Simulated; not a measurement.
# Sb4As2S4, a composed functional: a self-consistent calculation at fixed positions

Program: an electronic-structure code (development build), plane waves with its own PAW datasets. The cell is strained, with displaced atoms. It was generated, and needn't be a real material.

## Input

Lengths are in Å, energies in eV and positions fractional. Keys for the starting density, mixing and convergence are left out.

```yaml
crystal:
  lattice:
    - [0.040291, 3.925882, -0.012473]
    - [5.520564, -1.908239, 0.081214]
    - [-0.186048, 1.998053, -11.289559]
  atoms:
    - { symbol: Sb, position: [0.028231, 0.717195, 0.819368] }
    - { symbol: Sb, position: [0.120359, 0.305247, 0.173343] }
    - { symbol: Sb, position: [0.863299, 0.216982, 0.585067] }
    - { symbol: Sb, position: [0.097612, 0.773317, 0.430617] }
    - { symbol: As, position: [0.436499, 0.795816, 0.987274] }
    - { symbol: As, position: [0.605488, 0.241222, 0.0462] }
    - { symbol: S, position: [0.230262, 0.196017, 0.775549] }
    - { symbol: S, position: [0.623381, 0.771003, 0.222381] }
    - { symbol: S, position: [0.677716, 0.795246, 0.560902] }
    - { symbol: S, position: [0.414898, 0.23589, 0.420354] }
kpoints:
  mp_grid: { grid: [5, 3, 2], shift: [0.5, 0.5, 0.5] }
magnetization:
  spin_polarized: false
scf:
  occupations: { method: gaussian, width: 0.1102 }
  lower_state_search: "off"
hamiltonian:
  pseudopotentials: { kind: paw }
  xc: { exchange: { rpbe: 0.83, b88: 0.17 }, correlation: pbe }
basis:
  ecutwfc: 420
```

## Result

- Free energy: -39324.9954 eV per cell, -3932.4995 eV per atom (its zero depends on the PAW datasets)
- Energy extrapolated to zero smearing: -39324.9895 eV per cell
- Valence electrons: 114
- k-points at the start of the run: 15
- Spin: not polarised

Electrons near each atom are the smooth valence density's integral over a sphere (radii in Å: Sb 1.40, As 1.40, S 1.32). The spheres may overlap, only waves up to 11 Å⁻¹ are summed, and the values aren't ionic charges.

| Atom | Electrons |
|---|---|
| Sb 1 | 12.93 |
| Sb 2 | 13.13 |
| Sb 3 | 13.02 |
| Sb 4 | 13.34 |
| As 5 | 13.89 |
| As 6 | 14.25 |
| S 7 | 5.14 |
| S 8 | 5.11 |
| S 9 | 5.81 |
| S 10 | 5.28 |

Long-wave Fourier components of the smooth valence density, as its integral over the cell times exp(-iG·r), in electrons:

| h k l | d, Å | Re | Im |
|---|---|---|---|
| 0 0 1 | 11.279 | 7.45 | -2.08 |
| 0 0 2 | 5.640 | 19.6 | -6.51 |
| 0 1 0 | 5.537 | 5.93 | 0.14 |
| 0 1 -1 | 5.035 | 5.82 | -4.07 |
| 0 1 1 | 4.909 | -12.7 | 2.24 |
| 0 1 -2 | 4.016 | 42.4 | 1.97 |
| 0 1 2 | 3.890 | -24.8 | 3.00 |
| 0 0 3 | 3.760 | -9.36 | -7.37 |
| 1 0 0 | 3.676 | 6.68 | -4.01 |
| 1 0 1 | 3.671 | -25.7 | 3.41 |
| 1 -1 1 | 3.638 | -0.32 | -2.08 |
| 1 -1 0 | 3.619 | -15.5 | 0.25 |
| 1 0 -1 | 3.343 | -15.2 | -11.3 |
| 1 0 2 | 3.331 | -3.81 | 12.8 |

This state isn't known to be the ground state.
